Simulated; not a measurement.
# BiPNi2Sr, B3LYP: a self-consistent calculation at fixed positions

Program: an electronic-structure code (development build), plane waves with its own PAW datasets. The cell is a crystal's, with a point defect. It was generated, and needn't be a real material.

## Input

Lengths are in Å, energies in eV and positions fractional. Keys for the starting density, mixing and convergence are left out.

```yaml
crystal:
  lattice:
    - [-0.003358, 4.322327, -0.007331]
    - [4.326447, -0.003358, -0.025414]
    - [2.190665, 2.167885, -4.979928]
  atoms:
    - { symbol: Bi, position: [0.391373, 0.370424, 0.225929] }
    - { symbol: P, position: [0.591515, 0.617473, 0.780766] }
    - { symbol: Ni, position: [0.754017, 0.263144, 0.490309] }
    - { symbol: Ni, position: [0.262812, 0.722204, 0.495452] }
    - { symbol: Sr, position: [0.988629, 0.990467, 0.018844] }
kpoints:
  mp_grid: { grid: [3, 3, 2], shift: [0, 0, 0] }
magnetization:
  spin_polarized: false
scf:
  occupations: { method: fermi_dirac, width: 0.0572 }
hamiltonian:
  pseudopotentials: { kind: paw }
  xc: b3lyp
basis:
  ecutwfc: 420
```

## Result

The hybrid ran on the mesh above. Its free energy and density were then corrected to a 5×5×4 mesh, by adding the change that a BLYP run showed between the two meshes.

- Free energy: -28418.6918 eV per cell, -5683.7384 eV per atom (its zero depends on the PAW datasets)
- Valence electrons: 66
- k-points at the start of the run: 10
- Spin: not polarised

Electrons near each atom are the smooth valence density's integral over a sphere (radii in Å: Bi 1.40, P 1.39, Ni 1.38, Sr 1.40). The spheres may overlap, only waves up to 11 Å⁻¹ are summed, and the values aren't ionic charges.

| Atom | Electrons |
|---|---|
| Bi 1 | 13.45 |
| P 2 | 4.86 |
| Ni 3 | 17.69 |
| Ni 4 | 17.70 |
| Sr 5 | 8.17 |

Long-wave Fourier components of the smooth valence density, as its integral over the cell times exp(-iG·r), in electrons:

| h k l | d, Å | Re | Im |
|---|---|---|---|
| 0 0 1 | 4.963 | -22.9 | -10.3 |
| 0 1 1 | 3.983 | -1.09 | 4.02 |
| 1 0 1 | 3.968 | -2.02 | 4.46 |
| 1 0 0 | 3.958 | -4.97 | -4.35 |
| 0 1 0 | 3.949 | -6.86 | -5.25 |
| 1 -1 0 | 3.060 | -12.7 | 2.02 |
| 1 1 1 | 3.055 | -13.0 | -0.24 |
| 0 1 2 | 2.643 | 4.91 | 3.88 |
| 1 0 2 | 2.632 | 6.75 | 3.83 |
| 1 0 -1 | 2.623 | 7.93 | -3.90 |
| 1 1 2 | 2.614 | 30.9 | -3.53 |
| 0 1 -1 | 2.614 | 12.2 | -3.49 |
| 1 -1 -1 | 2.612 | 31.2 | 2.07 |
| 1 -1 1 | 2.598 | 29.0 | -7.12 |

This state isn't known to be the ground state.
